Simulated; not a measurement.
# Cs2Cr2Cl6, r2SCAN with spin-orbit coupling: a self-consistent calculation at fixed positions

Program: an electronic-structure code (development build), plane waves with its own PAW datasets. The cell matches entry 1524914 of the Crystallography Open Database, at 1.025 times its volume per atom.

## Input

Lengths are in Å, energies in eV and positions fractional. Keys for the starting density, mixing and convergence are left out.

```yaml
crystal:
  lattice:
    - [3.657778, 6.335456, 0.0]
    - [-3.657778, 6.335456, 0.0]
    - [0.0, 0.0, 6.275085]
  atoms:
    - { symbol: Cs, position: [0.3333, 0.3334, 0.75] }
    - { symbol: Cs, position: [0.6666, 0.6667, 0.25] }
    - { symbol: Cr, position: [0.0, 0.0, 0.0014] }
    - { symbol: Cr, position: [0.0, 0.0, 0.5014] }
    - { symbol: Cl, position: [0.1572, 0.6856, 0.2772] }
    - { symbol: Cl, position: [0.3144, 0.8428, 0.7772] }
    - { symbol: Cl, position: [0.1572, 0.1572, 0.2772] }
    - { symbol: Cl, position: [0.8428, 0.3144, 0.7772] }
    - { symbol: Cl, position: [0.6856, 0.1572, 0.2772] }
    - { symbol: Cl, position: [0.8428, 0.8428, 0.7772] }
kpoints:
  mp_grid: { grid: [3, 3, 3], shift: [0.0, 0.0, 0.5] }
magnetization:
  noncollinear: true
  spin_orbit: true
scf:
  occupations: { method: fermi_dirac }
hamiltonian:
  pseudopotentials: { kind: paw_fr }
  xc: r2scan
basis:
  ecutwfc: 500
```

## Result

- Free energy: -24621.4485 eV per cell, -2462.1448 eV per atom (its zero depends on the PAW datasets)
- Energy extrapolated to zero smearing: -24621.1812 eV per cell
- Valence electrons: 88
- k-points at the start of the run: 10
- Spin: spinor wavefunctions, with every site's spin moment under 0.01 μB

Electrons near each atom are the smooth valence density's integral over a sphere (radii in Å: Cs 1.40, Cr 1.40, Cl 1.28). The spheres may overlap, only waves up to 11 Å⁻¹ are summed, and the values aren't ionic charges.

| Atom | Electrons |
|---|---|
| Cs 1 | 6.67 |
| Cs 2 | 6.67 |
| Cr 3 | 12.99 |
| Cr 4 | 12.99 |
| Cl 5 | 6.24 |
| Cl 6 | 6.24 |
| Cl 7 | 6.23 |
| Cl 8 | 6.24 |
| Cl 9 | 6.24 |
| Cl 10 | 6.23 |

Long-wave Fourier components of the smooth valence density, as its integral over the cell times exp(-iG·r), in electrons:

| h k l | d, Å | Re | Im |
|---|---|---|---|
| 0 1 0 | 6.335 | 26.8 | 0.00 |
| 1 0 0 | 6.335 | 26.8 | 0.00 |
| 1 1 0 | 6.335 | 26.8 | 0.00 |
| 0 1 1 | 4.458 | 1.39 | 1.34 |
| 0 1 -1 | 4.458 | -1.39 | 1.34 |
| 1 0 1 | 4.458 | 1.39 | 1.34 |
| 1 0 -1 | 4.458 | -1.39 | 1.34 |
| 1 1 1 | 4.458 | -1.39 | -1.34 |
| 1 1 -1 | 4.458 | 1.39 | -1.34 |
| 1 -1 0 | 3.658 | 20.4 | 0.01 |
| 1 2 0 | 3.658 | 20.4 | 0.00 |
| 2 1 0 | 3.658 | 20.4 | 0.00 |
| 0 2 0 | 3.168 | 4.78 | 0.00 |
| 2 0 0 | 3.168 | 4.78 | 0.00 |

A later search on this cell and these settings reached a state 485 meV per atom lower, so the state above isn't the ground state.
